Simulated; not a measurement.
# Tm4SnSi4Ni2, PBE: a self-consistent calculation at fixed positions

Program: an electronic-structure code (development build), plane waves with its own PAW datasets. The cell is a known structure type with other elements put in, then strained and with its atoms displaced. It was generated, and needn't be a real material.

## Input

Lengths are in Å, energies in eV and positions fractional. Keys for the starting density, mixing and convergence are left out.

```yaml
crystal:
  lattice:
    - [-0.083148, 4.298562, 0.043499]
    - [7.734102, -2.301179, -0.225703]
    - [2.403256, -0.112598, -6.537294]
  atoms:
    - { symbol: Tm, position: [0.437084, 0.807807, 0.372626] }
    - { symbol: Tm, position: [0.613327, 0.196251, 0.597921] }
    - { symbol: Tm, position: [0.345342, 0.688073, 0.939933] }
    - { symbol: Tm, position: [0.647624, 0.308284, 0.04923] }
    - { symbol: Sn, position: [0.951461, 0.986933, 0.010433] }
    - { symbol: Si, position: [0.191174, 0.398489, 0.706074] }
    - { symbol: Si, position: [0.756605, 0.56401, 0.27816] }
    - { symbol: Si, position: [0.094745, 0.12315, 0.363761] }
    - { symbol: Si, position: [0.942286, 0.889827, 0.659009] }
    - { symbol: Ni, position: [0.242686, 0.448504, 0.355947] }
    - { symbol: Ni, position: [0.762718, 0.549934, 0.662037] }
kpoints:
  mp_grid: { grid: [5, 3, 3], shift: [0.5, 0.0, 0.5] }
magnetization:
  spin_polarized: false
scf:
  occupations: { method: fermi_dirac }
  lower_state_search: "off"
hamiltonian:
  pseudopotentials: { kind: paw }
  xc: pbe
basis:
  ecutwfc: 420
```

## Result

- Free energy: -71898.7840 eV per cell, -6536.2531 eV per atom (its zero depends on the PAW datasets)
- Energy extrapolated to zero smearing: -71898.0376 eV per cell
- Valence electrons: 158
- k-points at the start of the run: 23
- Spin: not polarised

Electrons near each atom are the smooth valence density's integral over a sphere (radii in Å: Tm 1.40, Sn 1.40, Si 1.40, Ni 1.38). The spheres may overlap, only waves up to 11 Å⁻¹ are summed, and the values aren't ionic charges.

| Atom | Electrons |
|---|---|
| Tm 1 | 20.93 |
| Tm 2 | 21.01 |
| Tm 3 | 20.90 |
| Tm 4 | 20.93 |
| Sn 5 | 12.30 |
| Si 6 | 3.48 |
| Si 7 | 3.57 |
| Si 8 | 3.55 |
| Si 9 | 3.53 |
| Ni 10 | 18.01 |
| Ni 11 | 17.72 |

Long-wave Fourier components of the smooth valence density, as its integral over the cell times exp(-iG·r), in electrons:

| h k l | d, Å | Re | Im |
|---|---|---|---|
| 0 1 0 | 7.147 | -21.8 | -0.37 |
| 0 0 1 | 6.470 | -4.55 | -1.08 |
| 0 1 1 | 6.031 | 6.93 | 0.98 |
| 1 -1 0 | 4.148 | -25.3 | 5.83 |
| 0 1 -1 | 4.102 | 0.82 | 6.39 |
| 1 0 0 | 4.081 | -36.0 | 7.21 |
| 0 2 1 | 3.773 | 23.2 | 1.87 |
| 1 -1 -1 | 3.710 | -19.8 | 0.34 |
| 1 0 1 | 3.596 | -15.0 | 4.14 |
| 0 2 0 | 3.574 | -16.7 | 2.23 |
| 0 1 2 | 3.467 | -28.7 | -9.79 |
| 1 0 -1 | 3.323 | 31.8 | -4.10 |
| 1 -1 1 | 3.308 | 30.2 | -3.17 |
| 1 -2 -1 | 3.263 | 38.0 | 7.92 |

This state isn't known to be the ground state.
